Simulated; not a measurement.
# Fe2F6, PBE: a self-consistent calculation at fixed positions

Program: an electronic-structure code (development build), plane waves with its own PAW datasets. The cell is a known structure type with other elements put in, at an estimated volume. It was generated, and needn't be a real material.

## Input

Lengths are in Å, energies in eV and positions fractional. Keys for the starting density, mixing and convergence are left out.

```yaml
crystal:
  lattice:
    - [3.88982037, 0.0, 0.0]
    - [0.0, 3.88982037, 0.0]
    - [0.0, 0.0, 7.77964073]
  atoms:
    - { symbol: Fe, position: [0.0, 0.0, 0.0], spin: 5.0 }
    - { symbol: Fe, position: [0.0, 0.0, 0.5], spin: -5.0 }
    - { symbol: F, position: [0.5, 0.0, 0.0] }
    - { symbol: F, position: [0.5, 0.0, 0.5] }
    - { symbol: F, position: [0.0, 0.5, 0.0] }
    - { symbol: F, position: [0.0, 0.5, 0.5] }
    - { symbol: F, position: [0.0, 0.0, 0.25] }
    - { symbol: F, position: [0.0, 0.0, 0.75] }
kpoints:
  mp_grid: { grid: [5, 5, 3], shift: [0.0, 0.0, 0.0] }
magnetization:
  spin_polarized: true
scf:
  occupations: { method: fermi_dirac, width: 0.0672 }
hamiltonian:
  pseudopotentials: { kind: paw }
  xc: pbe
basis:
  ecutwfc: 420
```

## Result

- Free energy: -13811.6932 eV per cell, -1726.4616 eV per atom (its zero depends on the PAW datasets)
- Energy extrapolated to zero smearing: -13811.6875 eV per cell
- Valence electrons: 74
- k-points at the start of the run: 12
- Spin: collinear
- Total spin moment of the cell: about 0.0 μB

Electrons near each atom are the smooth valence density's integral over a sphere (radii in Å: Fe 1.40, F 0.96). The spheres may overlap, only waves up to 11 Å⁻¹ are summed, and the values aren't ionic charges. The spin moments are the program's own, from other spheres that don't overlap.

| Atom | Electrons | Spin moment, μB |
|---|---|---|
| Fe 1 | 15.86 | 3.89 |
| Fe 2 | 15.86 | -3.89 |
| F 3 | 6.72 | 0.20 |
| F 4 | 6.72 | -0.20 |
| F 5 | 6.72 | 0.20 |
| F 6 | 6.72 | -0.20 |
| F 7 | 6.72 | 0.00 |
| F 8 | 6.72 | 0.00 |

Long-wave Fourier components of the smooth valence density, as its integral over the cell times exp(-iG·r), in electrons:

| h k l | d, Å | Re | Im |
|---|---|---|---|
| 0 1 0 | 3.890 | 37.0 | 0.00 |
| 1 0 0 | 3.890 | 37.0 | 0.00 |
| 0 0 2 | 3.890 | 37.0 | 0.00 |
| 1 1 0 | 2.751 | 10.7 | 0.00 |
| 1 -1 0 | 2.751 | 10.7 | 0.00 |
| 0 1 2 | 2.751 | 10.7 | 0.00 |
| 0 1 -2 | 2.751 | 10.7 | 0.00 |
| 1 0 2 | 2.751 | 10.7 | 0.00 |
| 1 0 -2 | 2.751 | 10.7 | 0.00 |
| 1 1 2 | 2.246 | -8.31 | 0.00 |
| 1 1 -2 | 2.246 | -8.31 | 0.00 |
| 1 -1 2 | 2.246 | -8.31 | 0.00 |
| 1 -1 -2 | 2.246 | -8.31 | 0.00 |
| 0 2 0 | 1.945 | 39.5 | 0.00 |

This state isn't known to be the ground state.
